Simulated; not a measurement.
# S4Ho2, HSE06: a self-consistent calculation at fixed positions

Program: an electronic-structure code (development build), plane waves with its own PAW datasets. The cell is a known structure type with other elements put in, at an estimated volume. It was generated, and needn't be a real material.

## Input

Lengths are in Å, energies in eV and positions fractional. Keys for the starting density, mixing and convergence are left out.

```yaml
crystal:
  lattice:
    - [3.962441, 0.0, 0.0]
    - [0.0, 3.962441, 0.0]
    - [0.0, 0.0, 8.096111]
  atoms:
    - { symbol: S, position: [0.0, 0.0, 0.0] }
    - { symbol: S, position: [0.5, 0.5, 0.0] }
    - { symbol: S, position: [0.5, 0.0, 0.63] }
    - { symbol: S, position: [0.0, 0.5, 0.37] }
    - { symbol: Ho, position: [0.5, 0.0, 0.27] }
    - { symbol: Ho, position: [0.0, 0.5, 0.73] }
kpoints:
  mp_grid: { grid: [3, 3, 1], shift: [0, 0, 0] }
magnetization:
  spin_polarized: false
scf:
  occupations: { method: fermi_dirac, width: 0.0212 }
hamiltonian:
  pseudopotentials: { kind: paw }
  xc: hse06
basis:
  ecutwfc: 420
```

## Result

The hybrid ran on the mesh above. Its free energy and density were then corrected to a 5×5×3 mesh, by adding the change that a PBE run showed between the two meshes.

- Free energy: -26249.8644 eV per cell, -4374.9774 eV per atom (its zero depends on the PAW datasets)
- Valence electrons: 66
- Spin: not polarised

Electrons near each atom are the smooth valence density's integral over a sphere (radii in Å: S 1.32, Ho 1.40). The spheres may overlap, only waves up to 11 Å⁻¹ are summed, and the values aren't ionic charges.

| Atom | Electrons |
|---|---|
| S 1 | 5.16 |
| S 2 | 5.16 |
| S 3 | 5.35 |
| S 4 | 5.35 |
| Ho 5 | 18.63 |
| Ho 6 | 18.63 |

Long-wave Fourier components of the smooth valence density, as its integral over the cell times exp(-iG·r), in electrons:

| h k l | d, Å | Re | Im |
|---|---|---|---|
| 0 0 1 | 8.096 | -1.59 | 0.00 |
| 0 0 2 | 4.048 | -23.6 | 0.00 |
| 0 1 1 | 3.559 | 0.00 | -24.5 |
| 0 1 -1 | 3.559 | 0.00 | 24.5 |
| 1 0 1 | 3.559 | 0.00 | 24.5 |
| 1 0 -1 | 3.559 | 0.00 | -24.5 |
| 0 1 2 | 2.832 | 0.00 | 1.58 |
| 0 1 -2 | 2.832 | 0.00 | -1.58 |
| 1 0 2 | 2.832 | 0.00 | -1.58 |
| 1 0 -2 | 2.832 | 0.00 | 1.58 |
| 1 1 0 | 2.802 | -25.6 | 0.00 |
| 1 -1 0 | 2.802 | -25.6 | 0.00 |
| 0 0 3 | 2.699 | 16.4 | 0.00 |
| 1 1 1 | 2.648 | 9.89 | 0.00 |

A later search on this cell and these settings reached a lower state, so the state above isn't the ground state.
